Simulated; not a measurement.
# Mg, a composed functional: a self-consistent calculation at fixed positions

Program: an electronic-structure code (development build), plane waves with its own PAW datasets. The system is an isolated atom, molecule or cluster in a periodic box.

## Input

Lengths are in Å, energies in eV and positions fractional. Keys for the starting density, mixing and convergence are left out.

```yaml
crystal:
  lattice:
    - [9.264195, 0.0, 0.0]
    - [0.0, 8.292888, 0.0]
    - [0.0, 0.0, 11.261886]
  atoms:
    - { symbol: Mg, position: [0.815745, 0.579324, 0.44126] }
kpoints:
  mp_grid: { grid: [1, 1, 1], shift: [0.0, 0.0, 0.0] }
magnetization:
  spin_polarized: false
scf:
  occupations: { method: cold, width: 0.0251 }
  lower_state_search: "off"
hamiltonian:
  pseudopotentials: { kind: paw }
  xc: { exchange: { slater: 0.12, b88: 0.88 }, correlation: lyp }
basis:
  ecutwfc: 420
```

## Result

- Free energy: -1921.5348 eV per cell, -1921.5348 eV per atom (its zero depends on the PAW datasets)
- Energy extrapolated to zero smearing: -1921.5348 eV per cell
- Valence electrons: 10
- k-points at the start of the run: 1
- Spin: not polarised

Electrons near each atom are the smooth valence density's integral over a sphere (radii in Å: Mg 1.40). The spheres may overlap, only waves up to 11 Å⁻¹ are summed, and the values aren't ionic charges.

| Atom | Electrons |
|---|---|
| Mg 1 | 8.72 |

Long-wave Fourier components of the smooth valence density, as its integral over the cell times exp(-iG·r), in electrons:

| h k l | d, Å | Re | Im |
|---|---|---|---|
| 0 0 1 | 11.262 | -8.96 | -3.47 |
| 1 0 0 | 9.264 | 3.79 | 8.64 |
| 0 1 0 | 8.293 | -8.17 | 4.45 |
| 1 0 1 | 7.154 | -0.40 | -9.12 |
| 1 0 -1 | 7.154 | -6.43 | -6.47 |
| 0 1 1 | 6.678 | 8.93 | -1.16 |
| 0 1 -1 | 6.678 | 5.83 | -6.87 |
| 1 1 0 | 6.179 | -7.02 | -5.44 |
| 1 -1 0 | 6.179 | 0.76 | -8.85 |
| 0 0 2 | 5.631 | 6.45 | 5.86 |
| 1 1 1 | 5.417 | 4.45 | 7.39 |
| 1 1 -1 | 5.417 | 8.27 | 2.47 |
| 1 -1 1 | 5.417 | -3.79 | 7.75 |
| 1 -1 -1 | 5.417 | 2.41 | 8.28 |

This state isn't known to be the ground state.
